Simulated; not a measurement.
# TeAu2Na2, PBEsol: a self-consistent calculation at fixed positions

Program: an electronic-structure code (development build), plane waves with its own PAW datasets. The cell is a crystal's, with a point defect. It was generated, and needn't be a real material.

## Input

Lengths are in Å, energies in eV and positions fractional. Keys for the starting density, mixing and convergence are left out.

```yaml
crystal:
  lattice:
    - [4.642136, 0.018189, -0.029652]
    - [-2.305316, 4.019314, 0.036168]
    - [-0.055078, 0.045773, 8.662636]
  atoms:
    - { symbol: Te, position: [0.340511, 0.617457, 0.717159] }
    - { symbol: Au, position: [0.324482, 0.709098, 0.260426] }
    - { symbol: Au, position: [0.669687, 0.345309, 0.780788] }
    - { symbol: Na, position: [0.003991, 0.969118, 0.005565] }
    - { symbol: Na, position: [0.043964, 0.022506, 0.464377] }
kpoints:
  mp_grid: { grid: [5, 5, 2], shift: [0.0, 0.0, 0.0] }
magnetization:
  spin_polarized: false
scf:
  occupations: { method: fermi_dirac }
  lower_state_search: "off"
hamiltonian:
  pseudopotentials: { kind: paw }
  xc: pbesol
basis:
  ecutwfc: 420
```

## Result

- Free energy: -35867.9403 eV per cell, -7173.5881 eV per atom (its zero depends on the PAW datasets)
- Energy extrapolated to zero smearing: -35867.9355 eV per cell
- Valence electrons: 72
- k-points at the start of the run: 26
- Spin: not polarised

Electrons near each atom are the smooth valence density's integral over a sphere (radii in Å: Te 1.40, Au 1.40, Na 1.40). The spheres may overlap, only waves up to 11 Å⁻¹ are summed, and the values aren't ionic charges.

| Atom | Electrons |
|---|---|
| Te 1 | 14.18 |
| Au 2 | 17.72 |
| Au 3 | 17.89 |
| Na 4 | 8.14 |
| Na 5 | 8.16 |

Long-wave Fourier components of the smooth valence density, as its integral over the cell times exp(-iG·r), in electrons:

| h k l | d, Å | Re | Im |
|---|---|---|---|
| 0 0 1 | 8.662 | -0.57 | 12.0 |
| 0 0 2 | 4.331 | -25.6 | 5.51 |
| 1 0 0 | 4.036 | -5.41 | -12.4 |
| 0 1 0 | 4.028 | -5.97 | 10.3 |
| 1 -1 0 | 4.008 | -4.89 | 5.59 |
| 0 1 1 | 3.667 | 17.4 | -15.9 |
| 1 0 -1 | 3.666 | 16.1 | 14.5 |
| 1 -1 -1 | 3.660 | -10.2 | -6.46 |
| 1 0 1 | 3.650 | -14.5 | -1.11 |
| 0 1 -1 | 3.638 | -16.3 | 11.6 |
| 1 -1 1 | 3.615 | 10.0 | -5.07 |
| 1 -1 -2 | 2.966 | 20.3 | -8.52 |
| 0 1 2 | 2.965 | 32.6 | -5.26 |
| 1 0 -2 | 2.961 | 32.0 | 4.69 |

This state isn't known to be the ground state.
